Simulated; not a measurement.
# Fe2, PBE: a self-consistent calculation at fixed positions

Program: an electronic-structure code (development build), plane waves with its own PAW datasets. The cell is a known structure type with other elements put in, at an estimated volume. It was generated, and needn't be a real material.

## Input

Lengths are in Å, energies in eV and positions fractional. Keys for the starting density, mixing and convergence are left out.

```yaml
crystal:
  lattice:
    - [2.49223943, 0.0, 0.0]
    - [0.0, 2.49223943, 0.0]
    - [0.0, 0.0, 3.5245588]
  atoms:
    - { symbol: Fe, position: [0.0, 0.0, 0.0], spin: 3.87, spin_axis: [0.66764, -0.69129, -0.27637] }
    - { symbol: Fe, position: [0.5, 0.5, 0.5], spin: 3.87, spin_axis: [0.89323, -0.29835, -0.33635] }
kpoints:
  mp_grid: { grid: [7, 7, 5], shift: [0.0, 0.0, 0.5] }
magnetization:
  noncollinear: true
  spin_orbit: false
scf:
  occupations: { method: fermi_dirac, width: 0.0654 }
hamiltonian:
  pseudopotentials: { kind: paw }
  xc: pbe
basis:
  ecutwfc: 420
```

## Result

The moments were held by a constraint that the input above leaves out: spin_locking {"lock_directions": true}.

- Free energy: -8960.7208 eV per cell, -4480.3604 eV per atom (its zero depends on the PAW datasets)
- Energy extrapolated to zero smearing: -8960.7004 eV per cell
- Valence electrons: 32
- k-points at the start of the run: 30
- Spin: spinor wavefunctions
- Total spin moment of the cell: about (2.0, -1.3, -0.8) μB

Electrons near each atom are the smooth valence density's integral over a sphere (radii in Å: Fe 1.40). The spheres may overlap, only waves up to 11 Å⁻¹ are summed, and the values aren't ionic charges. The spin moments are the program's own, under a smooth weight round each atom that overlaps its neighbours', so an atom can show some of a neighbour's spin and they needn't add up to the total.

| Atom | Electrons | Spin moment (x, y, z), μB |
|---|---|---|
| Fe 1 | 16.18 | 0.85, -0.86, -0.35 |
| Fe 2 | 16.18 | 1.12, -0.39, -0.42 |

Long-wave Fourier components of the smooth valence density, as its integral over the cell times exp(-iG·r), in electrons:

| h k l | d, Å | Re | Im |
|---|---|---|---|
| 0 1 1 | 2.035 | 17.0 | 0.00 |
| 0 1 -1 | 2.035 | 17.0 | 0.00 |
| 1 0 1 | 2.035 | 17.0 | 0.00 |
| 1 0 -1 | 2.035 | 17.0 | 0.00 |
| 1 1 0 | 1.762 | 14.6 | 0.00 |
| 1 -1 0 | 1.762 | 14.6 | 0.00 |
| 0 0 2 | 1.762 | 14.6 | 0.00 |
| 0 2 0 | 1.246 | 8.59 | 0.00 |
| 2 0 0 | 1.246 | 8.59 | 0.00 |
| 1 1 2 | 1.246 | 8.60 | 0.00 |
| 1 1 -2 | 1.246 | 8.60 | 0.00 |
| 1 -1 2 | 1.246 | 8.60 | 0.00 |
| 1 -1 -2 | 1.246 | 8.60 | 0.00 |
| 1 2 1 | 1.063 | 5.85 | 0.00 |
